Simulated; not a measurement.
# TmCl2, LDA +U with spin-orbit coupling: a self-consistent calculation at fixed positions

Program: an electronic-structure code (development build), plane waves with its own PAW datasets. The cell is a known structure type with other elements put in, at an estimated volume. It was generated, and needn't be a real material.

## Input

Lengths are in Å, energies in eV and positions fractional. Keys for the starting density, mixing and convergence are left out.

```yaml
crystal:
  lattice:
    - [0.0, 3.31479647, 3.31479647]
    - [3.31479647, 0.0, 3.31479647]
    - [3.31479647, 3.31479647, 0.0]
  atoms:
    - { symbol: Tm, position: [0.0, 0.0, 0.0] }
    - { symbol: Cl, position: [0.25, 0.25, 0.25] }
    - { symbol: Cl, position: [0.75, 0.75, 0.75] }
kpoints:
  mp_grid: { grid: [5, 5, 5], shift: [0.0, 0.0, 0.0] }
magnetization:
  noncollinear: true
  spin_orbit: true
scf:
  occupations: { method: fermi_dirac, width: 0.0122 }
hamiltonian:
  pseudopotentials: { kind: paw_fr }
  xc: lda
  hubbard:
    projectors: all-electron-ortho-atomic
    sites: [{ species: Tm, l: f, u_eff: 6.78 }]
basis:
  ecutwfc: 420
```

## Result

- Free energy: -14789.6308 eV per cell, -4929.8769 eV per atom (its zero depends on the PAW datasets)
- Energy extrapolated to zero smearing: -14789.6229 eV per cell
- Valence electrons: 37
- k-points at the start of the run: 63 (the crystal's symmetry wasn't imposed)
- Spin: spinor wavefunctions, with every site's spin moment under 0.01 μB

Electrons near each atom are the smooth valence density's integral over a sphere (radii in Å: Tm 1.40, Cl 1.28). The spheres may overlap, only waves up to 11 Å⁻¹ are summed, and the values aren't ionic charges.

| Atom | Electrons |
|---|---|
| Tm 1 | 20.89 |
| Cl 2 | 6.24 |
| Cl 3 | 6.24 |

Eigenvalues of the Hubbard occupation matrices (spin and orbital together):

- Tm 1 4f: 0.49 0.49 1.00 1.00 1.00 1.00 1.00 1.00 1.00 1.00 1.00 1.00 1.00 1.00

Long-wave Fourier components of the smooth valence density, as the integral over the cell of the density times exp(-iG·r), in electrons:

| h k l | d, Å | Re | Im |
|---|---|---|---|
| 0 0 1 | 3.828 | 17.8 | 0.00 |
| 0 1 0 | 3.828 | 17.8 | 0.00 |
| 1 0 0 | 3.828 | 17.8 | 0.00 |
| 1 1 1 | 3.828 | 17.8 | 0.00 |
| 0 1 1 | 3.315 | 8.71 | 0.00 |
| 1 0 1 | 3.315 | 8.71 | 0.00 |
| 1 1 0 | 3.315 | 8.71 | 0.00 |
| 0 1 -1 | 2.344 | 18.0 | 0.00 |
| 1 0 -1 | 2.344 | 18.0 | 0.00 |
| 1 1 2 | 2.344 | 18.0 | 0.00 |
| 1 2 1 | 2.344 | 18.0 | 0.00 |
| 1 -1 0 | 2.344 | 18.0 | 0.00 |
| 2 1 1 | 2.344 | 18.0 | 0.00 |
| 0 1 2 | 1.999 | 11.8 | 0.00 |

A later search on this cell and these settings reached a state 618 meV per atom lower, so the state above isn't the ground state. An open f shell has many self-consistent states, and a run often ends in a higher one.
